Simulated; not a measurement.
# Gd2Se4Li2O2, r2SCAN: a self-consistent calculation at fixed positions

Program: an electronic-structure code (development build), plane waves with its own PAW datasets. The cell is a known structure type with other elements put in, at an estimated volume. It was generated, and needn't be a real material.

## Input

Lengths are in Å, energies in eV and positions fractional. Keys for the starting density, mixing and convergence are left out.

```yaml
crystal:
  lattice:
    - [0.0, 3.888318, 0.0]
    - [5.859895, -1.944159, 0.0]
    - [0.028249, 0.0, -8.441933]
  atoms:
    - { symbol: Gd, position: [0.23032, 0.46064, 0.80207] }
    - { symbol: Gd, position: [0.76968, 0.53936, 0.19793] }
    - { symbol: Se, position: [0.95307, 0.90614, 0.80056] }
    - { symbol: Se, position: [0.04693, 0.09386, 0.19944] }
    - { symbol: Se, position: [0.64068, 0.28136, 0.53517] }
    - { symbol: Se, position: [0.35932, 0.71864, 0.46483] }
    - { symbol: Li, position: [0.5, 0.0, 0.0] }
    - { symbol: Li, position: [0.0, 0.0, 0.5] }
    - { symbol: O, position: [0.6629, 0.3258, 0.9418] }
    - { symbol: O, position: [0.3371, 0.6742, 0.0582] }
kpoints:
  mp_grid: { grid: [5, 3, 2], shift: [0.0, 0.0, 0.0] }
magnetization:
  spin_polarized: false
scf:
  occupations: { method: fermi_dirac }
  lower_state_search: standard
hamiltonian:
  pseudopotentials: { kind: paw }
  xc: r2scan
basis:
  ecutwfc: 500
```

## Result

- Free energy: -42146.4988 eV per cell, -4214.6499 eV per atom (its zero depends on the PAW datasets)
- Energy extrapolated to zero smearing: -42146.2250 eV per cell
- Valence electrons: 118
- k-points at the start of the run: 16
- Spin: not polarised

Electrons near each atom are the smooth valence density's integral over a sphere (radii in Å: Gd 1.40, Se 1.40, Li 1.40, O 0.95). The spheres may overlap, only waves up to 11 Å⁻¹ are summed, and the values aren't ionic charges.

| Atom | Electrons |
|---|---|
| Gd 1 | 15.65 |
| Gd 2 | 15.65 |
| Se 3 | 14.87 |
| Se 4 | 14.87 |
| Se 5 | 14.87 |
| Se 6 | 14.87 |
| Li 7 | 3.30 |
| Li 8 | 2.99 |
| O 9 | 5.59 |
| O 10 | 5.59 |

Long-wave Fourier components of the smooth valence density, as its integral over the cell times exp(-iG·r), in electrons:

| h k l | d, Å | Re | Im |
|---|---|---|---|
| 0 0 1 | 8.442 | 1.50 | 0.00 |
| 0 1 0 | 5.860 | -11.2 | 0.00 |
| 0 1 1 | 4.821 | 0.28 | 0.00 |
| 0 1 -1 | 4.806 | -2.67 | 0.00 |
| 0 0 2 | 4.221 | -5.99 | 0.00 |
| 1 0 0 | 3.691 | 5.57 | 0.00 |
| 1 -1 0 | 3.691 | 5.56 | 0.00 |
| 0 1 2 | 3.430 | -9.88 | 0.00 |
| 0 1 -2 | 3.420 | 6.78 | 0.00 |
| 1 0 1 | 3.383 | 21.7 | 0.00 |
| 1 -1 -1 | 3.383 | 21.7 | 0.00 |
| 1 0 -1 | 3.380 | 5.48 | 0.00 |
| 1 -1 1 | 3.380 | 5.48 | 0.00 |
| 0 2 0 | 2.930 | 4.85 | 0.00 |

This state isn't known to be the ground state.
